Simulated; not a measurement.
# Hg2P2O8Li2, r2SCAN: a self-consistent calculation at fixed positions

Program: an electronic-structure code (development build), plane waves with its own PAW datasets. The cell is disordered. It was generated, and needn't be a real material.

## Input

Lengths are in Å, energies in eV and positions fractional. Keys for the starting density, mixing and convergence are left out.

```yaml
crystal:
  lattice:
    - [4.987995, -0.175953, 0.112789]
    - [0.790273, 6.006614, -1.066308]
    - [0.311483, -0.044612, 6.290635]
  atoms:
    - { symbol: Hg, position: [0.788735, 0.913396, 0.038165] }
    - { symbol: Hg, position: [0.038124, 0.440037, 0.894873] }
    - { symbol: P, position: [0.664701, 0.619957, 0.652533] }
    - { symbol: P, position: [0.477824, 0.357685, 0.12427] }
    - { symbol: O, position: [0.068378, 0.446978, 0.323016] }
    - { symbol: O, position: [0.565909, 0.296543, 0.756261] }
    - { symbol: O, position: [0.548798, 0.709092, 0.285486] }
    - { symbol: O, position: [0.307867, 0.338243, 0.536092] }
    - { symbol: O, position: [0.157439, 0.711987, 0.201553] }
    - { symbol: O, position: [0.740733, 0.304966, 0.395973] }
    - { symbol: O, position: [0.151056, 0.129431, 0.186168] }
    - { symbol: O, position: [0.262001, 0.666658, 0.505968] }
    - { symbol: Li, position: [0.309054, 0.987591, 0.807483] }
    - { symbol: Li, position: [0.896612, 0.95899, 0.506345] }
kpoints:
  mp_grid: { grid: [4, 3, 3], shift: [0.5, 0.0, 0.0] }
magnetization:
  spin_polarized: false
scf:
  occupations: { method: fermi_dirac }
  lower_state_search: "off"
hamiltonian:
  pseudopotentials: { kind: paw }
  xc: r2scan
basis:
  ecutwfc: 500
```

## Result

- Free energy: -34101.9327 eV per cell, -2435.8523 eV per atom (its zero depends on the PAW datasets)
- Energy extrapolated to zero smearing: -34101.7981 eV per cell
- Valence electrons: 104
- k-points at the start of the run: 18
- Spin: not polarised

Electrons near each atom are the smooth valence density's integral over a sphere (radii in Å: Hg 1.40, P 1.39, O 0.95, Li 1.40). The spheres may overlap, only waves up to 11 Å⁻¹ are summed, and the values aren't ionic charges.

| Atom | Electrons |
|---|---|
| Hg 1 | 18.49 |
| Hg 2 | 18.47 |
| P 3 | 3.91 |
| P 4 | 3.88 |
| O 5 | 5.26 |
| O 6 | 5.40 |
| O 7 | 5.33 |
| O 8 | 5.27 |
| O 9 | 5.34 |
| O 10 | 5.34 |
| O 11 | 5.36 |
| O 12 | 5.32 |
| Li 13 | 2.48 |
| Li 14 | 2.39 |

Long-wave Fourier components of the smooth valence density, as its integral over the cell times exp(-iG·r), in electrons:

| h k l | d, Å | Re | Im |
|---|---|---|---|
| 0 0 1 | 6.178 | 14.9 | -7.88 |
| 0 1 0 | 6.025 | -14.7 | -2.43 |
| 1 0 0 | 4.952 | 14.4 | 1.48 |
| 0 1 -1 | 4.767 | 0.69 | 11.9 |
| 1 0 1 | 4.045 | 14.7 | 9.96 |
| 1 1 0 | 4.038 | -11.3 | 14.3 |
| 0 1 1 | 3.969 | 19.4 | -4.50 |
| 1 0 -1 | 3.705 | 15.3 | 12.4 |
| 1 -1 0 | 3.644 | -1.76 | 17.1 |
| 1 1 -1 | 3.458 | -15.6 | 14.3 |
| 1 -1 1 | 3.412 | 8.92 | 2.56 |
| 1 1 1 | 3.307 | -18.9 | 0.02 |
| 0 0 2 | 3.089 | 6.20 | 6.39 |
| 0 2 0 | 3.012 | 2.17 | 20.1 |

This state isn't known to be the ground state.
